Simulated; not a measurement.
# AuNMn3, a composed functional: a self-consistent calculation at fixed positions

Program: an electronic-structure code (development build), plane waves with its own PAW datasets. The cell is a known structure type with other elements put in, then strained and with its atoms displaced. It was generated, and needn't be a real material.

## Input

Lengths are in Å, energies in eV and positions fractional. Keys for the starting density, mixing and convergence are left out.

```yaml
crystal:
  lattice:
    - [4.091857, 0.051899, -0.024473]
    - [0.051899, 4.058548, 0.092569]
    - [-0.024473, 0.092569, 4.102971]
  atoms:
    - { symbol: Au, position: [0.97186, 0.98992, 0.998784] }
    - { symbol: "N", position: [0.522618, 0.513189, 0.472004] }
    - { symbol: Mn, position: [0.988244, 0.506332, 0.513436] }
    - { symbol: Mn, position: [0.524197, 0.982436, 0.52738] }
    - { symbol: Mn, position: [0.470342, 0.536367, 0.006131] }
kpoints:
  mp_grid: { grid: [3, 3, 3], shift: [0, 0, 0] }
magnetization:
  spin_polarized: false
scf:
  occupations: { method: fermi_dirac }
hamiltonian:
  pseudopotentials: { kind: paw }
  xc:
    exchange: pbe
    correlation: pbe
    exx: { coeff: 0.159, omega: 0.263 }
basis:
  ecutwfc: 420
```

## Result

The hybrid ran on the mesh above. Its free energy and density were then corrected to a 5×5×5 mesh, by adding the change that a PBE run showed between the two meshes.

- Free energy: -25224.0856 eV per cell, -5044.8171 eV per atom (its zero depends on the PAW datasets)
- Valence electrons: 69
- k-points at the start of the run: 14
- Spin: not polarised

Electrons near each atom are the smooth valence density's integral over a sphere (radii in Å: Au 1.40, N 1.02, Mn 1.40). The spheres may overlap, only waves up to 11 Å⁻¹ are summed, and the values aren't ionic charges.

| Atom | Electrons |
|---|---|
| Au 1 | 17.88 |
| N 2 | 4.98 |
| Mn 3 | 14.59 |
| Mn 4 | 14.63 |
| Mn 5 | 14.59 |

Long-wave Fourier components of the smooth valence density, as its integral over the cell times exp(-iG·r), in electrons:

| h k l | d, Å | Re | Im |
|---|---|---|---|
| 0 0 1 | 4.099 | -1.28 | 2.05 |
| 1 0 0 | 4.091 | -1.42 | 3.62 |
| 0 1 0 | 4.054 | -1.33 | 5.82 |
| 0 1 1 | 2.951 | 4.77 | 3.21 |
| 1 1 0 | 2.918 | 4.03 | 1.59 |
| 1 0 -1 | 2.914 | 4.49 | -2.83 |
| 1 0 1 | 2.877 | 3.72 | -2.44 |
| 1 -1 0 | 2.843 | 3.73 | 6.60 |
| 0 1 -1 | 2.819 | 4.65 | -0.69 |
| 1 1 1 | 2.404 | 32.5 | -0.62 |
| 1 -1 -1 | 2.382 | 31.6 | 6.37 |
| 1 1 -1 | 2.351 | 32.1 | 5.26 |
| 1 -1 1 | 2.293 | 30.0 | 0.53 |
| 0 0 2 | 2.050 | 31.7 | -3.62 |

This state isn't known to be the ground state.
